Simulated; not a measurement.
# BeCl2S2, r2SCAN: a self-consistent calculation at fixed positions

Program: an electronic-structure code (development build), plane waves with its own PAW datasets. The system is an isolated atom, molecule or cluster in a periodic box.

## Input

Lengths are in Å, energies in eV and positions fractional. Keys for the starting density, mixing and convergence are left out.

```yaml
crystal:
  lattice:
    - [14.255405, 0.0, 0.0]
    - [0.0, 14.457322, 0.0]
    - [0.0, 0.0, 11.819291]
  atoms:
    - { symbol: Be, position: [0.492518423, 0.487691251, 0.498736858] }
    - { symbol: Cl, position: [0.621708996, 0.452279935, 0.543738167] }
    - { symbol: Cl, position: [0.525593142, 0.626992354, 0.504774949] }
    - { symbol: S, position: [0.378291004, 0.514892644, 0.456261833] }
    - { symbol: S, position: [0.463063478, 0.373007646, 0.496680114] }
kpoints:
  mp_grid: { grid: [1, 1, 1], shift: [0.0, 0.0, 0.0] }
magnetization:
  spin_polarized: false
scf:
  occupations: { method: fermi_dirac }
  lower_state_search: "off"
hamiltonian:
  pseudopotentials: { kind: paw }
  xc: r2scan
total_charge: -1
basis:
  ecutwfc: 500
```

## Result

- Free energy: -4074.6966 eV per cell, -814.9393 eV per atom (its zero depends on the PAW datasets)
- Energy extrapolated to zero smearing: -4074.5990 eV per cell
- Valence electrons: 29
- k-points at the start of the run: 1
- Spin: not polarised

Electrons near each atom are the smooth valence density's integral over a sphere (radii in Å: Be 1.31, Cl 1.28, S 1.32). The spheres may overlap, only waves up to 11 Å⁻¹ are summed, and the values aren't ionic charges.

| Atom | Electrons |
|---|---|
| Be 1 | 3.72 |
| Cl 2 | 6.24 |
| Cl 3 | 6.21 |
| S 4 | 5.29 |
| S 5 | 5.33 |

Long-wave Fourier components of the smooth valence density, as its integral over the cell times exp(-iG·r), in electrons:

| h k l | d, Å | Re | Im |
|---|---|---|---|
| 0 1 0 | 14.457 | -23.6 | -0.87 |
| 1 0 0 | 14.255 | -23.9 | 0.40 |
| 0 0 1 | 11.819 | -26.9 | 0.36 |
| 1 1 0 | 10.151 | 19.0 | 0.04 |
| 1 -1 0 | 10.151 | 19.1 | -0.64 |
| 0 1 1 | 9.151 | 22.2 | 0.47 |
| 0 1 -1 | 9.151 | 21.4 | 0.99 |
| 1 0 1 | 9.099 | 19.9 | -0.69 |
| 1 0 -1 | 9.099 | 24.6 | -0.14 |
| 1 1 1 | 7.701 | -15.6 | 0.55 |
| 1 1 -1 | 7.701 | -19.6 | -0.39 |
| 1 -1 1 | 7.701 | -15.3 | 0.49 |
| 1 -1 -1 | 7.701 | -20.2 | 0.64 |
| 0 2 0 | 7.229 | 11.6 | 1.78 |

This state isn't known to be the ground state.
